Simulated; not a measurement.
# Sb4Cu2O10, a composed functional: a self-consistent calculation at fixed positions

Program: an electronic-structure code (development build), plane waves with its own PAW datasets. The cell is a known structure type with other elements put in, at an estimated volume. It was generated, and needn't be a real material.

## Input

Lengths are in Å, energies in eV and positions fractional. Keys for the starting density, mixing and convergence are left out.

```yaml
crystal:
  lattice:
    - [0.0, 4.844143, 0.0]
    - [9.091613, -2.422072, 0.0]
    - [0.49903, 0.0, -5.536944]
  atoms:
    - { symbol: Sb, position: [0.88154, 0.32252, 0.8486] }
    - { symbol: Sb, position: [0.55902, 0.67748, 0.6514] }
    - { symbol: Sb, position: [0.11846, 0.67748, 0.1514] }
    - { symbol: Sb, position: [0.44098, 0.32252, 0.3486] }
    - { symbol: Cu, position: [0.37157, 0.0, 0.75] }
    - { symbol: Cu, position: [0.62843, 0.0, 0.25] }
    - { symbol: O, position: [0.0412, 0.0, 0.75] }
    - { symbol: O, position: [0.9588, 0.0, 0.25] }
    - { symbol: O, position: [0.5673, 0.1434, 0.978] }
    - { symbol: O, position: [0.4239, 0.8566, 0.522] }
    - { symbol: O, position: [0.4327, 0.8566, 0.022] }
    - { symbol: O, position: [0.5761, 0.1434, 0.478] }
    - { symbol: O, position: [0.6204, 0.4124, 0.6488] }
    - { symbol: O, position: [0.208, 0.5876, 0.8512] }
    - { symbol: O, position: [0.3796, 0.5876, 0.3512] }
    - { symbol: O, position: [0.792, 0.4124, 0.1488] }
kpoints:
  mp_grid: { grid: [4, 2, 3], shift: [0.0, 0.0, 0.5] }
magnetization:
  spin_polarized: false
scf:
  occupations: { method: methfessel_paxton, width: 0.0401 }
  lower_state_search: "off"
hamiltonian:
  pseudopotentials: { kind: paw }
  xc: { exchange: r2scan, correlation: pbe }
basis:
  ecutwfc: 500
```

## Result

- Free energy: -44927.2513 eV per cell, -2807.9532 eV per atom (its zero depends on the PAW datasets)
- Energy extrapolated to zero smearing: -44927.2511 eV per cell
- Valence electrons: 158
- k-points at the start of the run: 14
- Spin: not polarised

Electrons near each atom are the smooth valence density's integral over a sphere (radii in Å: Sb 1.40, Cu 1.40, O 0.95). The spheres may overlap, only waves up to 11 Å⁻¹ are summed, and the values aren't ionic charges.

| Atom | Electrons |
|---|---|
| Sb 1 | 13.20 |
| Sb 2 | 13.20 |
| Sb 3 | 13.20 |
| Sb 4 | 13.20 |
| Cu 5 | 19.80 |
| Cu 6 | 19.80 |
| O 7 | 5.58 |
| O 8 | 5.58 |
| O 9 | 5.68 |
| O 10 | 5.68 |
| O 11 | 5.68 |
| O 12 | 5.68 |
| O 13 | 5.78 |
| O 14 | 5.78 |
| O 15 | 5.78 |
| O 16 | 5.78 |

Long-wave Fourier components of the smooth valence density, as its integral over the cell times exp(-iG·r), in electrons:

| h k l | d, Å | Re | Im |
|---|---|---|---|
| 0 1 0 | 9.055 | 18.5 | 0.00 |
| 1 0 0 | 4.680 | -41.2 | 0.00 |
| 1 -1 0 | 4.680 | -41.2 | 0.00 |
| 0 2 0 | 4.527 | 20.6 | 0.00 |
| 1 1 0 | 3.778 | 3.66 | 0.00 |
| 1 -2 0 | 3.778 | 3.66 | 0.00 |
| 1 -1 -1 | 3.616 | -34.9 | 0.00 |
| 1 0 1 | 3.616 | 34.9 | 0.00 |
| 1 0 -1 | 3.534 | 14.2 | 0.00 |
| 1 -1 1 | 3.534 | -14.2 | 0.00 |
| 1 -2 -1 | 3.206 | -45.1 | 0.00 |
| 1 1 1 | 3.206 | 45.1 | 0.00 |
| 1 1 -1 | 3.042 | -48.0 | 0.00 |
| 1 -2 1 | 3.042 | 48.0 | 0.00 |

This state isn't known to be the ground state.
